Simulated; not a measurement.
# Na2W2, PBE: a self-consistent calculation at fixed positions

Program: an electronic-structure code (development build), plane waves with its own PAW datasets. The cell is a crystal's, with a point defect. It was generated, and needn't be a real material.

## Input

Lengths are in Å, energies in eV and positions fractional. Keys for the starting density, mixing and convergence are left out.

```yaml
crystal:
  lattice:
    - [-2.78411, 0.016665, 2.680182]
    - [2.732647, 0.01968, 2.628719]
    - [0.003016, 5.350266, 0.036345]
  atoms:
    - { symbol: Na, position: [0.016382, 0.994077, 0.011743] }
    - { symbol: W, position: [0.479592, 0.51004, 0.503732] }
    - { symbol: Na, position: [0.991953, 0.022812, 0.506804] }
    - { symbol: W, position: [0.502682, 0.502272, 0.992576] }
kpoints:
  mp_grid: { grid: [5, 5, 4], shift: [0.0, 0.5, 0.0] }
magnetization:
  spin_polarized: false
scf:
  occupations: { method: fermi_dirac }
  lower_state_search: "off"
hamiltonian:
  pseudopotentials: { kind: paw }
  xc: pbe
basis:
  ecutwfc: 420
```

## Result

- Free energy: -23733.0778 eV per cell, -5933.2695 eV per atom (its zero depends on the PAW datasets)
- Energy extrapolated to zero smearing: -23732.9963 eV per cell
- Valence electrons: 46
- k-points at the start of the run: 51
- Spin: not polarised

Electrons near each atom are the smooth valence density's integral over a sphere (radii in Å: Na 1.40, W 1.40). The spheres may overlap, only waves up to 11 Å⁻¹ are summed, and the values aren't ionic charges.

| Atom | Electrons |
|---|---|
| Na 1 | 8.71 |
| W 2 | 12.23 |
| Na 3 | 8.71 |
| W 4 | 12.23 |

Long-wave Fourier components of the smooth valence density, as its integral over the cell times exp(-iG·r), in electrons:

| h k l | d, Å | Re | Im |
|---|---|---|---|
| 0 0 1 | 5.350 | -0.02 | 0.57 |
| 1 0 0 | 3.862 | -3.90 | -1.41 |
| 0 1 0 | 3.789 | -3.87 | -0.06 |
| 1 0 1 | 3.145 | -0.14 | -0.72 |
| 1 0 -1 | 3.118 | -0.05 | 0.81 |
| 0 1 1 | 3.108 | 0.09 | 0.08 |
| 0 1 -1 | 3.076 | 0.00 | 1.60 |
| 1 -1 0 | 2.758 | 25.6 | 1.58 |
| 0 0 2 | 2.675 | 24.8 | -1.18 |
| 1 1 0 | 2.654 | 24.9 | -0.77 |
| 1 -1 -1 | 2.453 | 0.28 | -3.28 |
| 1 -1 1 | 2.450 | 0.00 | -2.82 |
| 1 1 1 | 2.390 | 0.00 | -0.14 |
| 1 1 -1 | 2.365 | 0.01 | -0.55 |

This state isn't known to be the ground state.
